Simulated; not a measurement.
# ClLuPt4Bi2, r2SCAN: a self-consistent calculation at fixed positions

Program: an electronic-structure code (development build), plane waves with its own PAW datasets. The cell is a known structure type with other elements put in, at an estimated volume. It was generated, and needn't be a real material.

## Input

Lengths are in Å, energies in eV and positions fractional. Keys for the starting density, mixing and convergence are left out.

```yaml
crystal:
  lattice:
    - [4.022783, 0.0, 0.0]
    - [0.0, 4.022783, 0.0]
    - [0.0, 0.0, 9.31831]
  atoms:
    - { symbol: Cl, position: [0.0, 0.0, 0.5] }
    - { symbol: Lu, position: [0.0, 0.0, 0.0] }
    - { symbol: Pt, position: [0.5, 0.0, 0.848] }
    - { symbol: Pt, position: [0.0, 0.5, 0.848] }
    - { symbol: Pt, position: [0.5, 0.0, 0.152] }
    - { symbol: Pt, position: [0.0, 0.5, 0.152] }
    - { symbol: Bi, position: [0.5, 0.5, 0.7193] }
    - { symbol: Bi, position: [0.5, 0.5, 0.2807] }
kpoints:
  mp_grid: { grid: [5, 5, 2], shift: [0.0, 0.0, 0.5] }
magnetization:
  spin_polarized: false
scf:
  occupations: { method: fermi_dirac }
  lower_state_search: "off"
hamiltonian:
  pseudopotentials: { kind: paw }
  xc: r2scan
basis:
  ecutwfc: 500
```

## Result

- Free energy: -90788.0167 eV per cell, -11348.5021 eV per atom (its zero depends on the PAW datasets)
- Energy extrapolated to zero smearing: -90787.9406 eV per cell
- Valence electrons: 134
- k-points at the start of the run: 6
- Spin: not polarised

Electrons near each atom are the smooth valence density's integral over a sphere (radii in Å: Cl 1.28, Lu 1.40, Pt 1.40, Bi 1.40). The spheres may overlap, only waves up to 11 Å⁻¹ are summed, and the values aren't ionic charges.

| Atom | Electrons |
|---|---|
| Cl 1 | 6.16 |
| Lu 2 | 24.32 |
| Pt 3 | 17.84 |
| Pt 4 | 17.84 |
| Pt 5 | 17.84 |
| Pt 6 | 17.84 |
| Bi 7 | 13.75 |
| Bi 8 | 13.75 |

Long-wave Fourier components of the smooth valence density, as its integral over the cell times exp(-iG·r), in electrons:

| h k l | d, Å | Re | Im |
|---|---|---|---|
| 0 0 1 | 9.318 | 51.1 | 0.00 |
| 0 0 2 | 4.659 | -13.4 | 0.00 |
| 0 1 0 | 4.023 | 4.55 | 0.00 |
| 1 0 0 | 4.023 | 4.55 | 0.00 |
| 0 1 1 | 3.693 | 18.4 | 0.00 |
| 0 1 -1 | 3.693 | 18.4 | 0.00 |
| 1 0 1 | 3.693 | 18.4 | 0.00 |
| 1 0 -1 | 3.693 | 18.4 | 0.00 |
| 0 0 3 | 3.106 | -20.5 | 0.00 |
| 0 1 2 | 3.045 | 35.9 | 0.00 |
| 0 1 -2 | 3.045 | 35.9 | 0.00 |
| 1 0 2 | 3.045 | 35.9 | 0.00 |
| 1 0 -2 | 3.045 | 35.9 | 0.00 |
| 1 1 0 | 2.845 | -6.57 | 0.00 |

This state isn't known to be the ground state.
